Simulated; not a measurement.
# Ni2S2Pt, LDA with spin-orbit coupling: a self-consistent calculation at fixed positions

Program: an electronic-structure code (development build), plane waves with its own PAW datasets. The cell is a known structure type with other elements put in, then strained and with its atoms displaced. It was generated, and needn't be a real material.

## Input

Lengths are in Å, energies in eV and positions fractional. Keys for the starting density, mixing and convergence are left out.

```yaml
crystal:
  lattice:
    - [0.069154, 3.609049, 0.035441]
    - [3.601811, 0.069154, -0.031824]
    - [1.889068, 1.779426, -5.985847]
  atoms:
    - { symbol: Ni, position: [0.774037, 0.250084, 0.492416], spin: 2, spin_axis: [0.28955, 0.27274, -0.91748] }
    - { symbol: Ni, position: [0.255267, 0.744192, 0.502752], spin: 2, spin_axis: [0.28955, 0.27274, -0.91748] }
    - { symbol: S, position: [0.349594, 0.369994, 0.279717] }
    - { symbol: S, position: [0.626251, 0.640121, 0.72284] }
    - { symbol: Pt, position: [0.014571, 0.989605, 0.996006] }
kpoints:
  mp_grid: { grid: [5, 5, 3], shift: [0.0, 0.5, 0.5] }
magnetization:
  noncollinear: true
  spin_orbit: true
scf:
  occupations: { method: fermi_dirac }
hamiltonian:
  pseudopotentials: { kind: paw_fr }
  xc: lda
basis:
  ecutwfc: 420
```

## Result

- Free energy: -25563.3609 eV per cell, -5112.6722 eV per atom (its zero depends on the PAW datasets)
- Energy extrapolated to zero smearing: -25563.2703 eV per cell
- Valence electrons: 66
- k-points at the start of the run: 75
- Spin: spinor wavefunctions, with every site's spin moment under 0.01 μB

Electrons near each atom are the smooth valence density's integral over a sphere (radii in Å: Ni 1.38, S 1.32, Pt 1.40). The spheres may overlap, only waves up to 11 Å⁻¹ are summed, and the values aren't ionic charges.

| Atom | Electrons |
|---|---|
| Ni 1 | 18.19 |
| Ni 2 | 18.19 |
| S 3 | 5.48 |
| S 4 | 5.42 |
| Pt 5 | 16.48 |

Long-wave Fourier components of the smooth valence density, as its integral over the cell times exp(-iG·r), in electrons:

| h k l | d, Å | Re | Im |
|---|---|---|---|
| 0 0 1 | 5.986 | -19.2 | -0.10 |
| 1 0 0 | 3.473 | 9.80 | -1.59 |
| 0 1 1 | 3.465 | 7.83 | 1.25 |
| 1 0 1 | 3.434 | 7.38 | -1.01 |
| 0 1 0 | 3.430 | 7.45 | 0.91 |
| 0 0 2 | 2.993 | 33.2 | 1.45 |
| 1 0 -1 | 2.703 | 10.9 | -0.59 |
| 0 1 2 | 2.697 | 14.5 | 1.01 |
| 1 0 2 | 2.649 | 12.8 | -0.18 |
| 0 1 -1 | 2.649 | 14.2 | 0.31 |
| 1 1 1 | 2.598 | -12.0 | 1.62 |
| 1 -1 0 | 2.500 | -12.2 | 1.69 |
| 1 1 0 | 2.385 | 31.7 | -2.02 |
| 1 1 2 | 2.382 | 31.5 | -0.88 |

This state isn't known to be the ground state.
